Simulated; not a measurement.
# S4Mg4, HSE06: a self-consistent calculation at fixed positions

Program: an electronic-structure code (development build), plane waves with its own PAW datasets. The cell is strained, with displaced atoms. It was generated, and needn't be a real material.

## Input

Lengths are in Å, energies in eV and positions fractional. Keys for the starting density, mixing and convergence are left out.

```yaml
crystal:
  lattice:
    - [-2.555163, 2.570002, 5.156342]
    - [2.543012, -2.552548, 5.14154]
    - [2.561375, 2.573563, 0.001326]
  atoms:
    - { symbol: S, position: [0.251625, 0.257981, 0.985366] }
    - { symbol: S, position: [0.224183, 0.747399, 0.496517] }
    - { symbol: S, position: [0.743513, 0.249159, 0.501429] }
    - { symbol: S, position: [0.758265, 0.739584, 0.990347] }
    - { symbol: Mg, position: [0.000971, 0.006539, 0.004777] }
    - { symbol: Mg, position: [0.991115, 0.51782, 0.526714] }
    - { symbol: Mg, position: [0.479536, 0.01132, 0.471871] }
    - { symbol: Mg, position: [0.4988, 0.518157, 0.0153] }
kpoints:
  mp_grid: { grid: [2, 2, 4], shift: [0, 0, 0] }
magnetization:
  spin_polarized: false
scf:
  occupations: { method: fermi_dirac }
hamiltonian:
  pseudopotentials: { kind: paw }
  xc: hse06
basis:
  ecutwfc: 420
```

## Result

The hybrid ran on the mesh above. Its free energy and density were then corrected to a 3×3×5 mesh, by adding the change that a PBE run showed between the two meshes.

- Free energy: -11318.6965 eV per cell, -1414.8371 eV per atom (its zero depends on the PAW datasets)
- Valence electrons: 64
- k-points at the start of the run: 12
- Spin: not polarised

Electrons near each atom are the smooth valence density's integral over a sphere (radii in Å: S 1.32, Mg 1.40). The spheres may overlap, only waves up to 11 Å⁻¹ are summed, and the values aren't ionic charges.

| Atom | Electrons |
|---|---|
| S 1 | 5.54 |
| S 2 | 5.56 |
| S 3 | 5.51 |
| S 4 | 5.55 |
| Mg 5 | 9.04 |
| Mg 6 | 9.19 |
| Mg 7 | 8.98 |
| Mg 8 | 9.02 |

Long-wave Fourier components of the smooth valence density, as its integral over the cell times exp(-iG·r), in electrons:

| h k l | d, Å | Re | Im |
|---|---|---|---|
| 1 0 0 | 5.927 | 0.89 | -0.67 |
| 0 1 0 | 5.904 | -0.56 | 0.95 |
| 1 1 0 | 5.149 | -0.10 | -0.05 |
| 0 0 1 | 3.631 | 0.17 | -0.53 |
| 1 -1 0 | 3.614 | 0.21 | -2.56 |
| 2 1 0 | 3.106 | 0.71 | 1.80 |
| 1 0 1 | 3.102 | -0.52 | 3.32 |
| 0 1 -1 | 3.098 | -0.24 | 2.24 |
| 1 2 0 | 3.096 | 0.20 | -0.21 |
| 1 0 -1 | 3.090 | -0.04 | -2.53 |
| 0 1 1 | 3.088 | -0.20 | -1.78 |
| 1 1 1 | 2.968 | 17.0 | -2.88 |
| 1 1 -1 | 2.966 | 17.4 | -0.28 |
| 2 0 0 | 2.963 | 17.3 | 1.87 |

This state isn't known to be the ground state.
